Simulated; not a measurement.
# SnCo2Sc, r2SCAN with spin-orbit coupling: a self-consistent calculation at fixed positions

Program: an electronic-structure code (development build), plane waves with its own PAW datasets. The cell is a known structure type with other elements put in, at an estimated volume. It was generated, and needn't be a real material.

## Input

Lengths are in Å, energies in eV and positions fractional. Keys for the starting density, mixing and convergence are left out.

```yaml
crystal:
  lattice:
    - [0.0, 3.185419, 3.185419]
    - [3.185419, 0.0, 3.185419]
    - [3.185419, 3.185419, 0.0]
  atoms:
    - { symbol: Sn, position: [0.5, 0.5, 0.5] }
    - { symbol: Co, position: [0.25, 0.25, 0.25], spin: 3, spin_axis: [0.70711, 0.70711, 0.0] }
    - { symbol: Co, position: [0.75, 0.75, 0.75], spin: 3, spin_axis: [0.70711, 0.70711, 0.0] }
    - { symbol: Sc, position: [0.0, 0.0, 0.0] }
kpoints:
  mp_grid: { grid: [5, 5, 5], shift: [0.0, 0.0, 0.0] }
magnetization:
  noncollinear: true
  spin_orbit: true
scf:
  occupations: { method: cold, width: 0.0369 }
hamiltonian:
  pseudopotentials: { kind: paw_fr }
  xc: r2scan
basis:
  ecutwfc: 500
```

## Result

- Free energy: -18429.8643 eV per cell, -4607.4661 eV per atom (its zero depends on the PAW datasets)
- Energy extrapolated to zero smearing: -18429.8647 eV per cell
- Valence electrons: 59
- k-points at the start of the run: 27
- Spin: spinor wavefunctions
- Total spin moment of the cell: about (1.3, 1.3, 0.0) μB

Electrons near each atom are the smooth valence density's integral over a sphere (radii in Å: Sn 1.40, Co 1.39, Sc 1.40). The spheres may overlap, only waves up to 11 Å⁻¹ are summed, and the values aren't ionic charges. The spin moments are the program's own, under a smooth weight round each atom that overlaps its neighbours', so an atom can show some of a neighbour's spin and they needn't add up to the total.

| Atom | Electrons | Spin moment (x, y, z), μB |
|---|---|---|
| Sn 1 | 12.40 | -0.01, -0.01, 0.00 |
| Co 2 | 16.57 | 0.85, 0.85, 0.00 |
| Co 3 | 16.57 | 0.85, 0.85, 0.00 |
| Sc 4 | 9.65 | -0.21, -0.21, 0.00 |

Long-wave Fourier components of the smooth valence density, as its integral over the cell times exp(-iG·r), in electrons:

| h k l | d, Å | Re | Im |
|---|---|---|---|
| 0 0 1 | 3.678 | -2.15 | 0.00 |
| 0 1 0 | 3.678 | -2.15 | 0.00 |
| 1 0 0 | 3.678 | -2.15 | 0.00 |
| 1 1 1 | 3.678 | -2.15 | 0.00 |
| 0 1 1 | 3.185 | -10.8 | 0.00 |
| 1 0 1 | 3.185 | -10.8 | 0.00 |
| 1 1 0 | 3.185 | -10.8 | 0.00 |
| 1 2 1 | 2.252 | 31.8 | 0.00 |
| 2 1 1 | 2.252 | 31.8 | 0.00 |
| 0 1 -1 | 2.252 | 31.8 | 0.00 |
| 1 0 -1 | 2.252 | 31.8 | 0.00 |
| 1 1 2 | 2.252 | 31.8 | 0.00 |
| 1 -1 0 | 2.252 | 31.8 | 0.00 |
| 0 1 2 | 1.921 | -1.10 | 0.00 |

This state isn't known to be the ground state.
